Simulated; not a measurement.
# V2Cu2Li2O8, r2SCAN: a self-consistent calculation at fixed positions

Program: an electronic-structure code (development build), plane waves with its own PAW datasets. The cell is strained, with displaced atoms. It was generated, and needn't be a real material.

## Input

Lengths are in Å, energies in eV and positions fractional. Keys for the starting density, mixing and convergence are left out.

```yaml
crystal:
  lattice:
    - [-0.01324, 5.868074, 0.032018]
    - [5.764699, -0.01288, -0.059111]
    - [2.921486, 2.903487, -4.522369]
  atoms:
    - { symbol: V, position: [0.601504, 0.367636, 0.263495] }
    - { symbol: V, position: [0.360405, 0.59373, 0.759142] }
    - { symbol: Cu, position: [0.991135, 0.024985, 0.997613] }
    - { symbol: Cu, position: [0.486518, 0.948759, 0.021675] }
    - { symbol: Li, position: [0.006859, 0.992489, 0.504323] }
    - { symbol: Li, position: [0.023187, 0.54702, 0.469554] }
    - { symbol: O, position: [0.245157, 0.256639, 0.515471] }
    - { symbol: O, position: [0.772426, 0.256723, 0.479021] }
    - { symbol: O, position: [0.725986, 0.751958, 0.517557] }
    - { symbol: O, position: [0.262923, 0.731269, 0.501862] }
    - { symbol: O, position: [0.260278, 0.25022, 0.98625] }
    - { symbol: O, position: [0.228698, 0.725126, 0.996458] }
    - { symbol: O, position: [0.731047, 0.262139, 0.994075] }
    - { symbol: O, position: [0.753386, 0.771992, 0.970103] }
kpoints:
  mp_grid: { grid: [4, 4, 4], shift: [0.5, 0.5, 0.0] }
magnetization:
  spin_polarized: false
scf:
  occupations: { method: gaussian, width: 0.0239 }
  lower_state_search: "off"
hamiltonian:
  pseudopotentials: { kind: paw }
  xc: r2scan
basis:
  ecutwfc: 500
```

## Result

- Free energy: -24059.5141 eV per cell, -1718.5367 eV per atom (its zero depends on the PAW datasets)
- Energy extrapolated to zero smearing: -24059.5111 eV per cell
- Valence electrons: 118
- k-points at the start of the run: 32
- Spin: not polarised

Electrons near each atom are the smooth valence density's integral over a sphere (radii in Å: V 1.40, Cu 1.40, Li 1.40, O 0.95). The spheres may overlap, only waves up to 11 Å⁻¹ are summed, and the values aren't ionic charges.

| Atom | Electrons |
|---|---|
| V 1 | 13.03 |
| V 2 | 14.18 |
| Cu 3 | 18.49 |
| Cu 4 | 18.65 |
| Li 5 | 3.21 |
| Li 6 | 3.37 |
| O 7 | 5.67 |
| O 8 | 5.56 |
| O 9 | 5.62 |
| O 10 | 5.72 |
| O 11 | 5.80 |
| O 12 | 5.67 |
| O 13 | 5.63 |
| O 14 | 5.65 |

Long-wave Fourier components of the smooth valence density, as its integral over the cell times exp(-iG·r), in electrons:

| h k l | d, Å | Re | Im |
|---|---|---|---|
| 1 0 0 | 4.942 | -10.9 | -2.76 |
| 0 1 1 | 4.902 | 18.9 | -0.30 |
| 1 0 1 | 4.894 | 10.1 | 2.65 |
| 0 1 0 | 4.812 | 15.3 | 1.49 |
| 0 0 1 | 4.508 | 27.9 | -0.05 |
| 1 -1 0 | 4.121 | 2.13 | 8.88 |
| 1 1 1 | 4.103 | -0.95 | -4.86 |
| 1 -1 -1 | 3.075 | 16.1 | 0.10 |
| 1 1 2 | 3.045 | -16.1 | -2.29 |
| 1 1 0 | 3.024 | 16.9 | -1.23 |
| 1 -1 1 | 3.009 | -15.7 | 10.1 |
| 2 0 1 | 2.934 | 9.42 | -3.66 |
| 0 2 1 | 2.882 | 37.9 | 4.91 |
| 0 1 2 | 2.687 | 38.4 | -1.50 |

This state isn't known to be the ground state.
